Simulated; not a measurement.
# HfCuGa3, PBE: a self-consistent calculation at fixed positions

Program: an electronic-structure code (development build), plane waves with its own PAW datasets. The cell is a known structure type with other elements put in, then strained and with its atoms displaced. It was generated, and needn't be a real material.

## Input

Lengths are in Å, energies in eV and positions fractional. Keys for the starting density, mixing and convergence are left out.

```yaml
crystal:
  lattice:
    - [0.015882, 4.060254, -0.025187]
    - [4.091838, 0.015882, 0.005499]
    - [2.046855, 2.070149, -5.208679]
  atoms:
    - { symbol: Hf, position: [0.120796, 0.216733, 0.676677] }
    - { symbol: Cu, position: [0.529034, 0.461248, 0.968675] }
    - { symbol: Ga, position: [0.836654, 0.440503, 0.22625] }
    - { symbol: Ga, position: [0.284494, 0.913863, 0.217154] }
    - { symbol: Ga, position: [0.7696, 0.758539, 0.483665] }
kpoints:
  mp_grid: { grid: [5, 5, 4], shift: [0.5, 0.5, 0.5] }
magnetization:
  spin_polarized: false
scf:
  occupations: { method: fermi_dirac }
  lower_state_search: "off"
hamiltonian:
  pseudopotentials: { kind: paw }
  xc: pbe
basis:
  ecutwfc: 420
```

## Result

- Free energy: -33694.1441 eV per cell, -6738.8288 eV per atom (its zero depends on the PAW datasets)
- Energy extrapolated to zero smearing: -33694.1106 eV per cell
- Valence electrons: 84
- k-points at the start of the run: 50
- Spin: not polarised

Electrons near each atom are the smooth valence density's integral over a sphere (radii in Å: Hf 1.40, Cu 1.40, Ga 1.40). The spheres may overlap, only waves up to 11 Å⁻¹ are summed, and the values aren't ionic charges.

| Atom | Electrons |
|---|---|
| Hf 1 | 23.74 |
| Cu 2 | 18.83 |
| Ga 3 | 12.35 |
| Ga 4 | 12.55 |
| Ga 5 | 12.68 |

Long-wave Fourier components of the smooth valence density, as its integral over the cell times exp(-iG·r), in electrons:

| h k l | d, Å | Re | Im |
|---|---|---|---|
| 0 0 1 | 5.199 | -0.23 | -0.07 |
| 0 1 0 | 3.811 | -11.7 | -11.5 |
| 0 1 1 | 3.804 | 3.40 | -3.43 |
| 1 0 1 | 3.798 | -11.2 | 4.65 |
| 1 0 0 | 3.766 | 2.93 | -1.76 |
| 1 1 1 | 2.893 | 22.9 | -2.88 |
| 1 -1 0 | 2.871 | 22.4 | -8.93 |
| 1 0 2 | 2.652 | -33.4 | 3.10 |
| 0 1 -1 | 2.648 | -31.1 | -5.31 |
| 0 1 2 | 2.641 | -24.8 | 5.29 |
| 1 0 -1 | 2.620 | -28.1 | -6.57 |
| 0 0 2 | 2.599 | -4.33 | -11.3 |
| 1 1 2 | 2.535 | -8.37 | 34.1 |
| 1 -1 1 | 2.525 | -21.5 | 14.0 |

This state isn't known to be the ground state.
